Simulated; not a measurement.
# Br2Li2O4H8, LDA: a self-consistent calculation at fixed positions

Program: an electronic-structure code (development build), plane waves with its own PAW datasets. The cell is disordered. It was generated, and needn't be a real material.

## Input

Lengths are in Å, energies in eV and positions fractional. Keys for the starting density, mixing and convergence are left out.

```yaml
crystal:
  lattice:
    - [5.803577, 0.213003, 0.335023]
    - [-0.366733, 5.644399, -0.061724]
    - [0.688673, 0.507513, 5.698207]
  atoms:
    - { symbol: Br, position: [0.022767, 0.364157, 0.781304] }
    - { symbol: Br, position: [0.747896, 0.841452, 0.437257] }
    - { symbol: Li, position: [0.667307, 0.353276, 0.25116] }
    - { symbol: Li, position: [0.270583, 0.81548, 0.89428] }
    - { symbol: O, position: [0.360769, 0.98311, 0.321202] }
    - { symbol: O, position: [0.669391, 0.074279, 0.813733] }
    - { symbol: O, position: [0.362401, 0.241661, 0.987149] }
    - { symbol: O, position: [0.336451, 0.622064, 0.48031] }
    - { symbol: H, position: [0.076028, 0.046791, 0.228203] }
    - { symbol: H, position: [0.197764, 0.285886, 0.28584] }
    - { symbol: H, position: [0.877507, 0.686674, 0.028998] }
    - { symbol: H, position: [0.845393, 0.967574, 0.040473] }
    - { symbol: H, position: [0.059504, 0.50202, 0.39184] }
    - { symbol: H, position: [0.536251, 0.512354, 0.900839] }
    - { symbol: H, position: [0.643994, 0.472634, 0.637621] }
    - { symbol: H, position: [0.738144, 0.700624, 0.82005] }
kpoints:
  mp_grid: { grid: [3, 3, 3], shift: [0.5, 0.5, 0.0] }
magnetization:
  spin_polarized: false
scf:
  occupations: { method: fermi_dirac }
  lower_state_search: "off"
hamiltonian:
  pseudopotentials: { kind: paw }
  xc: lda
basis:
  ecutwfc: 420
```

## Result

- Free energy: -8114.5322 eV per cell, -507.1583 eV per atom (its zero depends on the PAW datasets)
- Energy extrapolated to zero smearing: -8114.4123 eV per cell
- Valence electrons: 52
- k-points at the start of the run: 14
- Spin: not polarised

Electrons near each atom are the smooth valence density's integral over a sphere (radii in Å: Br 1.40, Li 1.40, O 0.95, H 0.66). The spheres may overlap, only waves up to 11 Å⁻¹ are summed, and the values aren't ionic charges.

| Atom | Electrons |
|---|---|
| Br 1 | 5.82 |
| Br 2 | 5.84 |
| Li 3 | 2.29 |
| Li 4 | 2.26 |
| O 5 | 5.21 |
| O 6 | 5.23 |
| O 7 | 5.23 |
| O 8 | 5.22 |
| H 9 | 0.41 |
| H 10 | 0.41 |
| H 11 | 0.49 |
| H 12 | 0.40 |
| H 13 | 0.42 |
| H 14 | 0.46 |
| H 15 | 0.41 |
| H 16 | 0.43 |

Long-wave Fourier components of the smooth valence density, as its integral over the cell times exp(-iG·r), in electrons:

| h k l | d, Å | Re | Im |
|---|---|---|---|
| 1 0 0 | 5.718 | -7.49 | -2.62 |
| 0 0 1 | 5.652 | -0.92 | 1.59 |
| 0 1 0 | 5.638 | 4.05 | -2.18 |
| 1 0 1 | 4.444 | -4.11 | 3.40 |
| 0 1 1 | 4.152 | 6.29 | -14.0 |
| 1 -1 0 | 4.102 | -3.71 | 3.61 |
| 1 1 0 | 3.933 | -5.72 | 3.10 |
| 0 1 -1 | 3.849 | -1.47 | -7.45 |
| 1 0 -1 | 3.697 | 4.99 | -3.11 |
| 1 1 1 | 3.537 | -7.71 | 2.51 |
| 1 -1 1 | 3.445 | -5.62 | -10.4 |
| 1 -1 -1 | 3.207 | 8.37 | -3.83 |
| 1 1 -1 | 2.989 | 0.49 | 2.85 |
| 2 0 0 | 2.859 | -8.21 | 5.74 |

This state isn't known to be the ground state.
